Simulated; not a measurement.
# NdBaFe2O5, a composed functional: a self-consistent calculation at fixed positions

Program: an electronic-structure code (development build), plane waves with its own PAW datasets. The cell matches entry 4113934 of the Crystallography Open Database, at 0.988 times its volume per atom.

## Input

Lengths are in Å, energies in eV and positions fractional. Keys for the starting density, mixing and convergence are left out.

```yaml
crystal:
  lattice:
    - [3.95348663, 0.0, 0.0]
    - [0.0, 3.94212251, 0.0]
    - [0.0, 0.0, 7.61773115]
  atoms:
    - { symbol: Nd, position: [0.0, 0.0, 0.5] }
    - { symbol: Ba, position: [0.0, 0.0, 0.0] }
    - { symbol: Fe, position: [0.5, 0.5, 0.25897] }
    - { symbol: Fe, position: [0.5, 0.5, 0.74103] }
    - { symbol: O, position: [0.5, 0.5, 0.0] }
    - { symbol: O, position: [0.5, 0.0, 0.30515] }
    - { symbol: O, position: [0.5, 0.0, 0.69485] }
    - { symbol: O, position: [0.0, 0.5, 0.30424] }
    - { symbol: O, position: [0.0, 0.5, 0.69576] }
kpoints:
  mp_grid: { grid: [5, 5, 3], shift: [0.0, 0.5, 0.0] }
magnetization:
  spin_polarized: false
scf:
  occupations: { method: fermi_dirac }
  lower_state_search: "off"
hamiltonian:
  pseudopotentials: { kind: paw }
  xc: { exchange: { slater: 0.56, rpbe: 0.44 }, correlation: pbe }
basis:
  ecutwfc: 420
```

## Result

- Free energy: -24670.4021 eV per cell, -2741.1558 eV per atom (its zero depends on the PAW datasets)
- Energy extrapolated to zero smearing: -24670.0080 eV per cell
- Valence electrons: 86
- k-points at the start of the run: 18
- Spin: not polarised

Electrons near each atom are the smooth valence density's integral over a sphere (radii in Å: Nd 1.40, Ba 1.40, Fe 1.40, O 0.95). The spheres may overlap, only waves up to 11 Å⁻¹ are summed, and the values aren't ionic charges.

| Atom | Electrons |
|---|---|
| Nd 1 | 11.51 |
| Ba 2 | 7.37 |
| Fe 3 | 16.10 |
| Fe 4 | 16.10 |
| O 5 | 5.59 |
| O 6 | 5.60 |
| O 7 | 5.60 |
| O 8 | 5.60 |
| O 9 | 5.60 |

Long-wave Fourier components of the smooth valence density, as the integral over the cell of the density times exp(-iG·r), in electrons:

| h k l | d, Å | Re | Im |
|---|---|---|---|
| 0 0 1 | 7.618 | -7.60 | 0.00 |
| 1 0 0 | 3.954 | -17.1 | 0.00 |
| 0 1 0 | 3.942 | -17.1 | 0.00 |
| 0 0 2 | 3.809 | -22.4 | 0.00 |
| 1 0 1 | 3.509 | -6.82 | 0.00 |
| 1 0 -1 | 3.509 | -6.82 | 0.00 |
| 0 1 1 | 3.501 | -6.91 | 0.00 |
| 0 1 -1 | 3.501 | -6.91 | 0.00 |
| 1 1 0 | 2.792 | 17.9 | 0.00 |
| 1 -1 0 | 2.792 | 17.9 | 0.00 |
| 1 0 2 | 2.743 | 25.7 | 0.00 |
| 1 0 -2 | 2.743 | 25.7 | 0.00 |
| 0 1 2 | 2.739 | 25.8 | 0.00 |
| 0 1 -2 | 2.739 | 25.8 | 0.00 |

This state isn't known to be the ground state. Spin polarisation was switched off, and a magnetic state may lie much lower.
